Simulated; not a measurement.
# K2Li2S2O8, PBE: a self-consistent calculation at fixed positions

Program: an electronic-structure code (development build), plane waves with its own PAW datasets. The cell is a slab in vacuum. It was generated, and needn't be a real material.

## Input

Lengths are in Å, energies in eV and positions fractional. Keys for the starting density, mixing and convergence are left out.

```yaml
crystal:
  lattice:
    - [10.042659, 0.0, 0.0]
    - [1.363465, -5.021793, 0.0]
    - [0.0, 0.0, 21.9295963]
  atoms:
    - { symbol: K, position: [0.975718, 0.96685, 0.4261359] }
    - { symbol: K, position: [0.36608, 0.787162, 0.51379079] }
    - { symbol: Li, position: [0.300707, 0.297235, 0.42121001] }
    - { symbol: Li, position: [0.755828, 0.572255, 0.44995904] }
    - { symbol: S, position: [0.599268, 0.159701, 0.49439879] }
    - { symbol: S, position: [0.070097, 0.42965, 0.52544945] }
    - { symbol: O, position: [0.473648, 0.218711, 0.45950976] }
    - { symbol: O, position: [0.93967, 0.47709, 0.49344372] }
    - { symbol: O, position: [0.586114, 0.05178, 0.55042953] }
    - { symbol: O, position: [0.054625, 0.583042, 0.57878999] }
    - { symbol: O, position: [0.651589, 0.393614, 0.499757] }
    - { symbol: O, position: [0.179869, 0.471656, 0.48598925] }
    - { symbol: O, position: [0.705709, 0.961992, 0.45758912] }
    - { symbol: O, position: [0.110114, 0.154386, 0.5383899] }
kpoints:
  mp_grid: { grid: [2, 4, 1], shift: [0.0, 0.0, 0.0] }
magnetization:
  spin_polarized: false
scf:
  occupations: { method: fermi_dirac }
hamiltonian:
  pseudopotentials: { kind: paw }
  xc: pbe
basis:
  ecutwfc: 420
efield:
  axis: 3
  dipole_correction: true
```

## Result

- Free energy: -9828.7593 eV per cell, -702.0542 eV per atom (its zero depends on the PAW datasets)
- Energy extrapolated to zero smearing: -9828.7070 eV per cell
- Valence electrons: 84
- k-points at the start of the run: 6
- Spin: not polarised

Electrons near each atom are the smooth valence density's integral over a sphere (radii in Å: K 1.40, Li 1.40, S 1.32, O 0.95). The spheres may overlap, only waves up to 11 Å⁻¹ are summed, and the values aren't ionic charges.

| Atom | Electrons |
|---|---|
| K 1 | 7.79 |
| K 2 | 7.79 |
| Li 3 | 3.04 |
| Li 4 | 3.17 |
| S 5 | 11.00 |
| S 6 | 11.22 |
| O 7 | 6.03 |
| O 8 | 5.99 |
| O 9 | 6.07 |
| O 10 | 5.98 |
| O 11 | 5.99 |
| O 12 | 5.99 |
| O 13 | 5.93 |
| O 14 | 6.02 |

Long-wave Fourier components of the smooth valence density, as its integral over the cell times exp(-iG·r), in electrons:

| h k l | d, Å | Re | Im |
|---|---|---|---|
| 0 0 1 | 21.930 | -80.1 | -2.11 |
| 0 0 2 | 10.965 | 69.3 | 3.69 |
| 1 0 0 | 9.692 | 4.61 | -0.01 |
| 1 0 1 | 8.865 | -0.50 | 0.84 |
| 1 0 -1 | 8.865 | -6.42 | -1.10 |
| 0 0 3 | 7.310 | -54.0 | -4.52 |
| 1 0 2 | 7.262 | -5.13 | -1.46 |
| 1 0 -2 | 7.262 | 6.02 | 2.31 |
| 1 0 3 | 5.836 | 10.9 | 1.97 |
| 1 0 -3 | 5.836 | -4.14 | -3.31 |
| 0 0 4 | 5.482 | 37.3 | 4.64 |
| 1 1 0 | 5.029 | -11.5 | 13.4 |
| 0 1 0 | 5.022 | -0.95 | -11.0 |
| 1 1 1 | 4.902 | 13.6 | -15.2 |

This state isn't known to be the ground state.
